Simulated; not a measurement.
# TmSi2, r2SCAN +U: a self-consistent calculation at fixed positions

Program: an electronic-structure code (development build), plane waves with its own PAW datasets. The cell is a known structure type with other elements put in, then strained and with its atoms displaced. It was generated, and needn't be a real material.

## Input

Lengths are in Å, energies in eV and positions fractional. Keys for the starting density, mixing and convergence are left out.

```yaml
crystal:
  lattice:
    - [1.944226, 3.249308, 0.033897]
    - [-1.879473, 3.211923, -0.012762]
    - [0.050705, 0.013261, 4.193033]
  atoms:
    - { symbol: Tm, position: [0.013236, 0.971958, 0.984913] }
    - { symbol: Si, position: [0.352553, 0.291213, 0.512322] }
    - { symbol: Si, position: [0.708955, 0.660181, 0.467072] }
kpoints:
  mp_grid: { grid: [5, 6, 4], shift: [0.5, 0.5, 0.0] }
magnetization:
  spin_polarized: false
scf:
  occupations: { method: fermi_dirac }
hamiltonian:
  pseudopotentials: { kind: paw }
  xc: r2scan
  hubbard:
    projectors: all-electron-ortho-atomic
    sites: [{ species: Tm, l: f, u_eff: 4.12 }]
basis:
  ecutwfc: 500
```

## Result

- Free energy: -14199.6673 eV per cell, -4733.2224 eV per atom (its zero depends on the PAW datasets)
- Energy extrapolated to zero smearing: -14199.6108 eV per cell
- Valence electrons: 31
- k-points at the start of the run: 60
- Spin: not polarised

Electrons near each atom are the smooth valence density's integral over a sphere (radii in Å: Tm 1.40, Si 1.40). The spheres may overlap, only waves up to 11 Å⁻¹ are summed, and the values aren't ionic charges.

| Atom | Electrons |
|---|---|
| Tm 1 | 21.01 |
| Si 2 | 4.05 |
| Si 3 | 4.05 |

Eigenvalues of the Hubbard occupation matrices (for one spin):

- Tm 1 4f: 0.36 0.99 0.99 0.99 0.99 1.00 1.00

Long-wave Fourier components of the smooth valence density, as its integral over the cell times exp(-iG·r), in electrons:

| h k l | d, Å | Re | Im |
|---|---|---|---|
| 0 0 1 | 4.192 | 14.2 | 1.48 |
| 1 0 0 | 3.318 | 15.4 | -1.13 |
| 0 1 0 | 3.262 | 15.2 | 2.73 |
| 1 1 0 | 3.230 | 14.5 | 1.61 |
| 1 0 1 | 2.633 | 15.3 | 0.07 |
| 0 1 -1 | 2.596 | 14.7 | 1.20 |
| 1 0 -1 | 2.572 | 14.4 | -2.62 |
| 1 1 1 | 2.566 | 14.7 | 2.68 |
| 0 1 1 | 2.553 | 14.3 | 3.94 |
| 1 1 -1 | 2.551 | 15.2 | -0.13 |
| 0 0 2 | 2.096 | 12.1 | 2.31 |
| 1 -1 0 | 1.911 | 10.6 | -2.80 |
| 2 1 0 | 1.892 | 10.8 | 0.14 |
| 1 2 0 | 1.861 | 10.2 | 2.84 |

This state isn't known to be the ground state.
